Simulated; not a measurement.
# Au2SmSi2, r2SCAN: a self-consistent calculation at fixed positions

Program: an electronic-structure code (development build), plane waves with its own PAW datasets. The cell is a known structure type with other elements put in, at an estimated volume. It was generated, and needn't be a real material.

## Input

Lengths are in Å, energies in eV and positions fractional. Keys for the starting density, mixing and convergence are left out.

```yaml
crystal:
  lattice:
    - [0.0, 4.27234487, 0.0]
    - [4.27234487, 0.0, 0.0]
    - [2.13617194, 2.13617194, -5.11896105]
  atoms:
    - { symbol: Au, position: [0.75, 0.25, 0.5] }
    - { symbol: Au, position: [0.25, 0.75, 0.5] }
    - { symbol: Sm, position: [0.0, 0.0, 0.0] }
    - { symbol: Si, position: [0.39, 0.39, 0.22] }
    - { symbol: Si, position: [0.61, 0.61, 0.78] }
kpoints:
  mp_grid: { grid: [5, 5, 4], shift: [0.0, 0.0, 0.0] }
magnetization:
  spin_polarized: false
scf:
  occupations: { method: fermi_dirac }
  lower_state_search: standard
hamiltonian:
  pseudopotentials: { kind: paw }
  xc: r2scan
basis:
  ecutwfc: 500
```

## Result

- Free energy: -35861.4087 eV per cell, -7172.2817 eV per atom (its zero depends on the PAW datasets)
- Energy extrapolated to zero smearing: -35861.3212 eV per cell
- Valence electrons: 62
- k-points at the start of the run: 33
- Spin: not polarised

Electrons near each atom are the smooth valence density's integral over a sphere (radii in Å: Au 1.40, Sm 1.40, Si 1.40). The spheres may overlap, only waves up to 11 Å⁻¹ are summed, and the values aren't ionic charges.

| Atom | Electrons |
|---|---|
| Au 1 | 18.05 |
| Au 2 | 18.05 |
| Sm 3 | 13.67 |
| Si 4 | 3.63 |
| Si 5 | 3.63 |

Long-wave Fourier components of the smooth valence density, as its integral over the cell times exp(-iG·r), in electrons:

| h k l | d, Å | Re | Im |
|---|---|---|---|
| 0 0 1 | 5.119 | -18.3 | 0.00 |
| 0 1 0 | 3.943 | 7.83 | 0.00 |
| 0 1 1 | 3.943 | 7.83 | 0.00 |
| 1 0 0 | 3.943 | 7.83 | 0.00 |
| 1 0 1 | 3.943 | 7.83 | 0.00 |
| 1 1 1 | 3.021 | -12.8 | 0.00 |
| 1 -1 0 | 3.021 | -12.8 | 0.00 |
| 0 1 2 | 2.666 | 8.25 | 0.00 |
| 1 0 2 | 2.666 | 8.25 | 0.00 |
| 0 1 -1 | 2.666 | 8.25 | 0.00 |
| 1 0 -1 | 2.666 | 8.25 | 0.00 |
| 1 -1 1 | 2.602 | 28.0 | 0.00 |
| 1 -1 -1 | 2.602 | 28.0 | 0.00 |
| 1 1 2 | 2.602 | 28.0 | 0.00 |

This state isn't known to be the ground state.
